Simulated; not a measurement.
# Ba2Mg2F8, r2SCAN: a self-consistent calculation at fixed positions

Program: an electronic-structure code (development build), plane waves with its own PAW datasets. The cell is strained, with displaced atoms. It was generated, and needn't be a real material.

## Input

Lengths are in Å, energies in eV and positions fractional. Keys for the starting density, mixing and convergence are left out.

```yaml
crystal:
  lattice:
    - [4.06167, -0.000385, 0.007944]
    - [2.031512, -7.150061, 0.021951]
    - [-0.01121, 0.014432, -5.745741]
  atoms:
    - { symbol: Ba, position: [0.879258, 0.288787, 0.450649] }
    - { symbol: Ba, position: [0.156727, 0.704511, 0.939698] }
    - { symbol: Mg, position: [0.403486, 0.165047, 0.003592] }
    - { symbol: Mg, position: [0.606685, 0.816295, 0.487298] }
    - { symbol: F, position: [0.335313, 0.394696, 0.169901] }
    - { symbol: F, position: [0.703783, 0.609544, 0.684898] }
    - { symbol: F, position: [0.283645, 0.340772, 0.729991] }
    - { symbol: F, position: [0.681764, 0.674245, 0.246739] }
    - { symbol: F, position: [0.484709, 0.05387, 0.313883] }
    - { symbol: F, position: [0.561126, 0.947053, 0.794351] }
    - { symbol: F, position: [0.954886, 0.135582, 0.999149] }
    - { symbol: F, position: [0.09123, 0.835165, 0.509581] }
kpoints:
  mp_grid: { grid: [5, 3, 3], shift: [0.5, 0.5, 0.5] }
magnetization:
  spin_polarized: false
scf:
  occupations: { method: fermi_dirac, width: 0.098 }
  lower_state_search: "off"
hamiltonian:
  pseudopotentials: { kind: paw }
  xc: r2scan
basis:
  ecutwfc: 500
```

## Result

- Free energy: -22283.9979 eV per cell, -1856.9998 eV per atom (its zero depends on the PAW datasets)
- Energy extrapolated to zero smearing: -22283.9979 eV per cell
- Valence electrons: 96
- k-points at the start of the run: 23
- Spin: not polarised

Electrons near each atom are the smooth valence density's integral over a sphere (radii in Å: Ba 1.40, Mg 1.40, F 0.96). The spheres may overlap, only waves up to 11 Å⁻¹ are summed, and the values aren't ionic charges.

| Atom | Electrons |
|---|---|
| Ba 1 | 7.36 |
| Ba 2 | 7.37 |
| Mg 3 | 10.07 |
| Mg 4 | 10.73 |
| F 5 | 6.79 |
| F 6 | 6.81 |
| F 7 | 6.78 |
| F 8 | 6.83 |
| F 9 | 6.80 |
| F 10 | 6.79 |
| F 11 | 6.77 |
| F 12 | 6.78 |

Long-wave Fourier components of the smooth valence density, as its integral over the cell times exp(-iG·r), in electrons:

| h k l | d, Å | Re | Im |
|---|---|---|---|
| 0 1 0 | 7.150 | 7.48 | 1.60 |
| 0 0 1 | 5.746 | -1.05 | 0.52 |
| 0 1 -1 | 4.490 | 4.62 | -14.8 |
| 0 1 1 | 4.468 | -2.95 | -16.2 |
| 1 1 0 | 3.907 | -21.1 | 0.25 |
| 1 0 0 | 3.907 | -15.6 | -0.06 |
| 0 2 0 | 3.575 | -14.3 | -1.61 |
| 1 1 -1 | 3.239 | 1.80 | 11.6 |
| 1 0 -1 | 3.234 | -1.50 | -15.8 |
| 1 0 1 | 3.227 | 1.18 | -9.27 |
| 1 1 1 | 3.223 | 1.44 | 9.61 |
| 1 2 0 | 3.092 | 4.11 | 0.84 |
| 1 -1 0 | 3.091 | 9.54 | 2.11 |
| 0 2 -1 | 3.042 | 8.67 | -20.0 |

This state isn't known to be the ground state.
